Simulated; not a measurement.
# I2Zn2O8H2Mo12Si4, r2SCAN +U: a self-consistent calculation at fixed positions

Program: an electronic-structure code (development build), plane waves with its own PAW datasets. The cell is a stack of two films. It was generated, and needn't be a real material.

## Input

Lengths are in Å, energies in eV and positions fractional. Keys for the starting density, mixing and convergence are left out.

```yaml
crystal:
  lattice:
    - [5.378465, 0.07837, -0.101883]
    - [0.067583, 4.73217, -0.15997]
    - [-0.287183, -0.528645, 15.907526]
  atoms:
    - { symbol: I, position: [0.664004, 0.217224, 0.243329] }
    - { symbol: I, position: [0.159477, 0.703045, 0.328847] }
    - { symbol: Zn, position: [0.917647, 0.710118, 0.099324] }
    - { symbol: Zn, position: [0.418208, 0.709158, 0.093692] }
    - { symbol: O, position: [0.659028, 0.999692, 0.13847] }
    - { symbol: O, position: [0.162883, 0.004724, 0.052339] }
    - { symbol: O, position: [0.451537, 0.439572, 0.218369] }
    - { symbol: O, position: [0.944634, 0.938642, 0.360237] }
    - { symbol: O, position: [0.453264, 0.97326, 0.217519] }
    - { symbol: O, position: [0.943803, 0.473885, 0.364284] }
    - { symbol: O, position: [0.167957, 0.535432, 0.165036] }
    - { symbol: O, position: [0.666366, 0.537072, 0.02696] }
    - { symbol: H, position: [0.15009, 0.433682, 0.223872] }
    - { symbol: H, position: [0.656331, 0.928523, 0.354604] }
    - { symbol: Mo, position: [0.780657, 0.363142, 0.586797] }
    - { symbol: Mo, position: [0.775444, 0.365319, 0.865633] }
    - { symbol: Mo, position: [0.534293, 0.861969, 0.657764] }
    - { symbol: Mo, position: [0.534671, 0.864512, 0.933709] }
    - { symbol: Mo, position: [0.777411, 0.364369, 0.449712] }
    - { symbol: Mo, position: [0.784768, 0.364031, 0.726598] }
    - { symbol: Mo, position: [0.019549, 0.866096, 0.657971] }
    - { symbol: Mo, position: [0.022697, 0.863316, 0.936199] }
    - { symbol: Mo, position: [0.275499, 0.620667, 0.52288] }
    - { symbol: Mo, position: [0.28825, 0.60568, 0.794299] }
    - { symbol: Mo, position: [0.280073, 0.115601, 0.521766] }
    - { symbol: Mo, position: [0.275007, 0.114682, 0.794539] }
    - { symbol: Si, position: [0.76989, 0.872879, 0.517055] }
    - { symbol: Si, position: [0.772278, 0.876965, 0.798557] }
    - { symbol: Si, position: [0.276793, 0.360064, 0.659501] }
    - { symbol: Si, position: [0.273498, 0.366303, 0.936403] }
kpoints:
  mp_grid: { grid: [4, 4, 2], shift: [0.0, 0.5, 0.5] }
magnetization:
  spin_polarized: false
scf:
  occupations: { method: fermi_dirac, width: 0.0206 }
  lower_state_search: "off"
hamiltonian:
  pseudopotentials: { kind: paw }
  xc: r2scan
  hubbard:
    projectors: all-electron-ortho-atomic
    sites: [{ species: Mo, l: d, u_eff: 2.16 }]
basis:
  ecutwfc: 500
```

## Result

- Free energy: -88390.8851 eV per cell, -2946.3628 eV per atom (its zero depends on the PAW datasets)
- Energy extrapolated to zero smearing: -88390.8754 eV per cell
- Valence electrons: 292
- k-points at the start of the run: 16
- Spin: not polarised

Electrons near each atom are the smooth valence density's integral over a sphere (radii in Å: I 1.40, Zn 1.40, O 0.95, H 0.66, Mo 1.40, Si 1.40). The spheres may overlap, only waves up to 11 Å⁻¹ are summed, and the values aren't ionic charges.

| Atom | Electrons |
|---|---|
| I 1 | 17.26 |
| I 2 | 16.51 |
| Zn 3 | 11.97 |
| Zn 4 | 11.93 |
| O 5 | 5.82 |
| O 6 | 5.62 |
| O 7 | 6.14 |
| O 8 | 6.00 |
| O 9 | 5.97 |
| O 10 | 6.11 |
| O 11 | 5.85 |
| O 12 | 5.67 |
| H 13 | 0.84 |
| H 14 | 0.51 |
| Mo 15 | 13.53 |
| Mo 16 | 13.03 |
| Mo 17 | 13.02 |
| Mo 18 | 12.76 |
| Mo 19 | 13.50 |
| Mo 20 | 13.48 |
| Mo 21 | 13.01 |
| Mo 22 | 12.84 |
| Mo 23 | 13.07 |
| Mo 24 | 13.27 |
| Mo 25 | 13.08 |
| Mo 26 | 13.25 |
| Si 27 | 3.72 |
| Si 28 | 4.02 |
| Si 29 | 4.09 |
| Si 30 | 3.49 |

Eigenvalues of the Hubbard occupation matrices (for one spin):

- Mo 15 4d: 0.48 0.52 0.54 0.57 0.60
- Mo 16 4d: 0.45 0.51 0.54 0.56 0.58
- Mo 17 4d: 0.43 0.49 0.58 0.59 0.61
- Mo 18 4d: 0.34 0.47 0.53 0.61 0.67
- Mo 19 4d: 0.37 0.43 0.51 0.59 0.66
- Mo 20 4d: 0.48 0.51 0.53 0.56 0.61
- Mo 21 4d: 0.43 0.49 0.58 0.59 0.61
- Mo 22 4d: 0.38 0.44 0.51 0.58 0.68
- Mo 23 4d: 0.41 0.51 0.54 0.59 0.65
- Mo 24 4d: 0.49 0.51 0.53 0.58 0.60
- Mo 25 4d: 0.50 0.52 0.56 0.56 0.58
- Mo 26 4d: 0.48 0.50 0.52 0.59 0.61

Long-wave Fourier components of the smooth valence density, as its integral over the cell times exp(-iG·r), in electrons:

| h k l | d, Å | Re | Im |
|---|---|---|---|
| 0 0 1 | 15.873 | -3.41 | 19.6 |
| 0 0 2 | 7.936 | -9.29 | -10.9 |
| 1 0 0 | 5.374 | 0.14 | 2.46 |
| 0 0 3 | 5.291 | -11.1 | 7.76 |
| 1 0 -1 | 5.146 | -15.1 | 0.68 |
| 1 0 1 | 5.036 | -11.1 | 3.64 |
| 0 1 0 | 4.723 | -5.88 | 21.1 |
| 0 1 -1 | 4.611 | 3.41 | 17.8 |
| 1 0 -2 | 4.525 | 5.15 | -18.8 |
| 0 1 1 | 4.447 | 16.9 | 29.7 |
| 1 0 2 | 4.378 | 12.2 | 17.0 |
| 0 1 -2 | 4.182 | -9.95 | 21.7 |
| 0 0 4 | 3.968 | -4.76 | -8.90 |
| 0 1 2 | 3.946 | 12.4 | 11.2 |

This state isn't known to be the ground state.
